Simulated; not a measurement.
# Ag4Bi6Hf2, a composed functional: a self-consistent calculation at fixed positions

Program: an electronic-structure code (development build), plane waves with its own PAW datasets. The cell is a known structure type with other elements put in, at an estimated volume. It was generated, and needn't be a real material.

## Input

Lengths are in Å, energies in eV and positions fractional. Keys for the starting density, mixing and convergence are left out.

```yaml
crystal:
  lattice:
    - [0.0, 4.098292, 0.0]
    - [10.204282, -2.049146, 0.0]
    - [0.909236, 0.0, -7.237953]
  atoms:
    - { symbol: Ag, position: [0.95292, 0.90584, 0.15249] }
    - { symbol: Ag, position: [0.04708, 0.09416, 0.84751] }
    - { symbol: Bi, position: [0.41779, 0.83558, 0.36739] }
    - { symbol: Bi, position: [0.58221, 0.16442, 0.63261] }
    - { symbol: Bi, position: [0.24833, 0.49666, 0.78522] }
    - { symbol: Bi, position: [0.75167, 0.50334, 0.21478] }
    - { symbol: Ag, position: [0.28786, 0.57572, 0.42929] }
    - { symbol: Ag, position: [0.71214, 0.42428, 0.57071] }
    - { symbol: Bi, position: [0.91672, 0.83344, 0.82037] }
    - { symbol: Bi, position: [0.08328, 0.16656, 0.17963] }
    - { symbol: Hf, position: [0.35375, 0.7075, 0.05456] }
    - { symbol: Hf, position: [0.64625, 0.2925, 0.94544] }
kpoints:
  mp_grid: { grid: [5, 2, 3], shift: [0.5, 0.5, 0.0] }
magnetization:
  spin_polarized: false
scf:
  occupations: { method: fermi_dirac }
  lower_state_search: "off"
hamiltonian:
  pseudopotentials: { kind: paw }
  xc: { exchange: { pbe: 0.3, b88: 0.7 }, correlation: vwn5 }
basis:
  ecutwfc: 420
```

## Result

- Free energy: -137445.1576 eV per cell, -11453.7631 eV per atom (its zero depends on the PAW datasets)
- Energy extrapolated to zero smearing: -137445.0284 eV per cell
- Valence electrons: 218
- k-points at the start of the run: 15
- Spin: not polarised

Electrons near each atom are the smooth valence density's integral over a sphere (radii in Å: Ag 1.40, Bi 1.40, Hf 1.40). The spheres may overlap, only waves up to 11 Å⁻¹ are summed, and the values aren't ionic charges.

| Atom | Electrons |
|---|---|
| Ag 1 | 18.46 |
| Ag 2 | 18.46 |
| Bi 3 | 13.10 |
| Bi 4 | 13.10 |
| Bi 5 | 13.11 |
| Bi 6 | 13.11 |
| Ag 7 | 18.46 |
| Ag 8 | 18.46 |
| Bi 9 | 13.09 |
| Bi 10 | 13.09 |
| Hf 11 | 24.08 |
| Hf 12 | 24.08 |

Long-wave Fourier components of the smooth valence density, as its integral over the cell times exp(-iG·r), in electrons:

| h k l | d, Å | Re | Im |
|---|---|---|---|
| 0 1 0 | 10.125 | -14.9 | 0.00 |
| 0 0 1 | 7.238 | 32.9 | 0.00 |
| 0 1 1 | 6.269 | 57.6 | 0.00 |
| 0 1 -1 | 5.569 | -10.5 | 0.00 |
| 0 2 0 | 5.062 | -6.39 | 0.00 |
| 0 2 1 | 4.415 | -35.2 | 0.00 |
| 1 0 0 | 4.017 | -3.10 | 0.00 |
| 1 -1 0 | 4.017 | -3.11 | 0.00 |
| 0 2 -1 | 3.925 | -36.8 | 0.00 |
| 0 0 2 | 3.619 | 7.25 | 0.00 |
| 0 1 2 | 3.551 | -21.4 | 0.00 |
| 1 0 1 | 3.550 | 5.05 | 0.00 |
| 1 -1 -1 | 3.550 | 5.04 | 0.00 |
| 1 1 0 | 3.503 | 70.2 | 0.00 |

This state isn't known to be the ground state.
